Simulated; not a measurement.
# Be2O2H, r2SCAN: a self-consistent calculation at fixed positions

Program: an electronic-structure code (development build), plane waves with its own PAW datasets. The cell is a crystal's, with a point defect. It was generated, and needn't be a real material.

## Input

Lengths are in Å, energies in eV and positions fractional. Keys for the starting density, mixing and convergence are left out.

```yaml
crystal:
  lattice:
    - [2.906304, 0.013502, 0.027463]
    - [-1.441459, 2.493619, -0.109705]
    - [0.044597, -0.179964, 4.601719]
  atoms:
    - { symbol: Be, position: [0.343722, 0.705908, 0.029283] }
    - { symbol: Be, position: [0.613232, 0.315431, 0.476569] }
    - { symbol: O, position: [0.281048, 0.655407, 0.36916] }
    - { symbol: O, position: [0.684172, 0.324176, 0.913488] }
    - { symbol: H, position: [0.968153, 0.100477, 0.280312] }
kpoints:
  mp_grid: { grid: [7, 7, 4], shift: [0.5, 0.0, 0.5] }
magnetization:
  spin_polarized: false
scf:
  occupations: { method: fermi_dirac }
  lower_state_search: "off"
hamiltonian:
  pseudopotentials: { kind: paw }
  xc: r2scan
basis:
  ecutwfc: 500
```

## Result

- Free energy: -1340.6733 eV per cell, -268.1347 eV per atom (its zero depends on the PAW datasets)
- Energy extrapolated to zero smearing: -1340.6634 eV per cell
- Valence electrons: 17
- k-points at the start of the run: 98
- Spin: not polarised

Electrons near each atom are the smooth valence density's integral over a sphere (radii in Å: Be 1.31, O 0.95, H 0.66). The spheres may overlap, only waves up to 11 Å⁻¹ are summed, and the values aren't ionic charges.

| Atom | Electrons |
|---|---|
| Be 1 | 3.86 |
| Be 2 | 3.01 |
| O 3 | 5.91 |
| O 4 | 5.79 |
| H 5 | 0.69 |

Long-wave Fourier components of the smooth valence density, as its integral over the cell times exp(-iG·r), in electrons:

| h k l | d, Å | Re | Im |
|---|---|---|---|
| 0 0 1 | 4.591 | 0.89 | -2.28 |
| 1 0 0 | 2.522 | -2.17 | -0.15 |
| 1 -1 0 | 2.500 | -5.21 | 0.17 |
| 0 1 0 | 2.495 | -3.62 | -0.55 |
| 0 0 2 | 2.295 | 1.27 | 7.04 |
| 0 1 -1 | 2.267 | -3.66 | -4.63 |
| 1 -1 1 | 2.249 | 3.29 | -3.52 |
| 1 0 -1 | 2.232 | 3.27 | 5.51 |
| 1 0 1 | 2.190 | -4.80 | 4.13 |
| 1 -1 -1 | 2.146 | -3.77 | -4.07 |
| 0 1 1 | 2.124 | 3.22 | -3.92 |
| 0 1 -2 | 1.758 | -0.68 | 1.23 |
| 1 -1 2 | 1.740 | -0.98 | -4.23 |
| 1 0 -2 | 1.717 | -1.07 | 2.31 |

This state isn't known to be the ground state.
